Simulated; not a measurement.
# SrVO3, PBE: a self-consistent calculation at fixed positions

Program: an electronic-structure code (development build), plane waves with its own PAW datasets. The cell matches entry 1512117 of the Crystallography Open Database, at 1.037 times its volume per atom.

## Input

Lengths are in Å, energies in eV and positions fractional. Keys for the starting density, mixing and convergence are left out.

```yaml
crystal:
  lattice:
    - [3.887991, 0.0, 0.0]
    - [0.0, 3.887991, 0.0]
    - [0.0, 0.0, 3.887991]
  atoms:
    - { symbol: Sr, position: [0.0, 0.0, 0.0] }
    - { symbol: V, position: [0.5, 0.5, 0.5] }
    - { symbol: O, position: [0.5, 0.0, 0.5] }
    - { symbol: O, position: [0.0, 0.5, 0.5] }
    - { symbol: O, position: [0.5, 0.5, 0.0] }
kpoints:
  mp_grid: { grid: [5, 5, 5], shift: [0.5, 0.5, 0.5] }
magnetization:
  spin_polarized: false
scf:
  occupations: { method: fermi_dirac }
  lower_state_search: "off"
hamiltonian:
  pseudopotentials: { kind: paw }
  xc: pbe
basis:
  ecutwfc: 420
```

## Result

- Free energy: -8165.3129 eV per cell, -1633.0626 eV per atom (its zero depends on the PAW datasets)
- Energy extrapolated to zero smearing: -8165.2997 eV per cell
- Valence electrons: 41
- k-points at the start of the run: 10
- Spin: not polarised

Electrons near each atom are the smooth valence density's integral over a sphere (radii in Å: Sr 1.40, V 1.40, O 0.95). The spheres may overlap, only waves up to 11 Å⁻¹ are summed, and the values aren't ionic charges.

| Atom | Electrons |
|---|---|
| Sr 1 | 8.06 |
| V 2 | 13.29 |
| O 3 | 5.71 |
| O 4 | 5.71 |
| O 5 | 5.71 |

Long-wave Fourier components of the smooth valence density, as its integral over the cell times exp(-iG·r), in electrons:

| h k l | d, Å | Re | Im |
|---|---|---|---|
| 0 0 1 | 3.888 | -8.66 | 0.00 |
| 0 1 0 | 3.888 | -8.66 | 0.00 |
| 1 0 0 | 3.888 | -8.66 | 0.00 |
| 0 1 1 | 2.749 | 7.58 | 0.00 |
| 0 1 -1 | 2.749 | 7.58 | 0.00 |
| 1 0 1 | 2.749 | 7.58 | 0.00 |
| 1 0 -1 | 2.749 | 7.58 | 0.00 |
| 1 1 0 | 2.749 | 7.58 | 0.00 |
| 1 -1 0 | 2.749 | 7.58 | 0.00 |
| 1 1 1 | 2.245 | 7.09 | 0.00 |
| 1 1 -1 | 2.245 | 7.09 | 0.00 |
| 1 -1 1 | 2.245 | 7.09 | 0.00 |
| 1 -1 -1 | 2.245 | 7.09 | 0.00 |
| 0 0 2 | 1.944 | 16.3 | 0.00 |

This state isn't known to be the ground state.
